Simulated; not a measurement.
# Bi2Cr, a composed functional: a self-consistent calculation at fixed positions

Program: an electronic-structure code (development build), plane waves with its own PAW datasets. The cell is a known structure type with other elements put in, then strained and with its atoms displaced. It was generated, and needn't be a real material.

## Input

Lengths are in Å, energies in eV and positions fractional. Keys for the starting density, mixing and convergence are left out.

```yaml
crystal:
  lattice:
    - [-0.076158, 2.812848, 2.773789]
    - [2.718596, -0.015764, 2.713395]
    - [2.680555, 2.714413, 0.022277]
  atoms:
    - { symbol: Bi, position: [0.251139, 0.274123, 0.214806] }
    - { symbol: Bi, position: [0.734823, 0.756716, 0.771075] }
    - { symbol: Cr, position: [0.04902, 0.022279, 0.973491], spin: 3.0 }
kpoints:
  mp_grid: { grid: [6, 6, 6], shift: [0, 0, 0] }
magnetization:
  spin_polarized: true
scf:
  occupations: { method: cold, width: 0.0239 }
hamiltonian:
  pseudopotentials: { kind: paw }
  xc: { preset: r2scan0, exx: 0.138 }
basis:
  ecutwfc: 500
```

## Result

- Free energy: -28187.1285 eV per cell, -9395.7095 eV per atom (its zero depends on the PAW datasets)
- Energy extrapolated to zero smearing: -28187.1285 eV per cell
- Valence electrons: 44
- k-points at the start of the run: 112
- Spin: collinear
- Total spin moment of the cell: about 1.9 μB

Electrons near each atom are the smooth valence density's integral over a sphere (radii in Å: Bi 1.40, Cr 1.40). The spheres may overlap, only waves up to 11 Å⁻¹ are summed, and the values aren't ionic charges. The spin moments are the program's own, from other spheres that don't overlap.

| Atom | Electrons | Spin moment, μB |
|---|---|---|
| Bi 1 | 14.09 | 0.01 |
| Bi 2 | 14.05 | 0.00 |
| Cr 3 | 15.67 | 1.46 |

Long-wave Fourier components of the smooth valence density, as its integral over the cell times exp(-iG·r), in electrons:

| h k l | d, Å | Re | Im |
|---|---|---|---|
| 1 0 0 | 3.262 | 8.84 | -3.16 |
| 0 1 0 | 3.168 | 9.04 | -1.31 |
| 1 1 1 | 3.144 | 8.43 | -2.79 |
| 0 0 1 | 3.111 | 12.7 | 1.79 |
| 1 0 1 | 2.769 | -5.29 | -2.57 |
| 0 1 1 | 2.736 | -5.13 | 0.99 |
| 1 1 0 | 2.731 | -6.04 | -3.18 |
| 1 -1 0 | 1.987 | 15.0 | 0.09 |
| 2 1 1 | 1.974 | 13.9 | -3.37 |
| 1 0 -1 | 1.946 | 13.8 | -2.98 |
| 1 2 1 | 1.920 | 13.7 | -3.45 |
| 0 1 -1 | 1.916 | 13.8 | -3.02 |
| 1 1 2 | 1.907 | 13.9 | -0.46 |
| 2 0 1 | 1.701 | 4.40 | -2.40 |

This state isn't known to be the ground state.
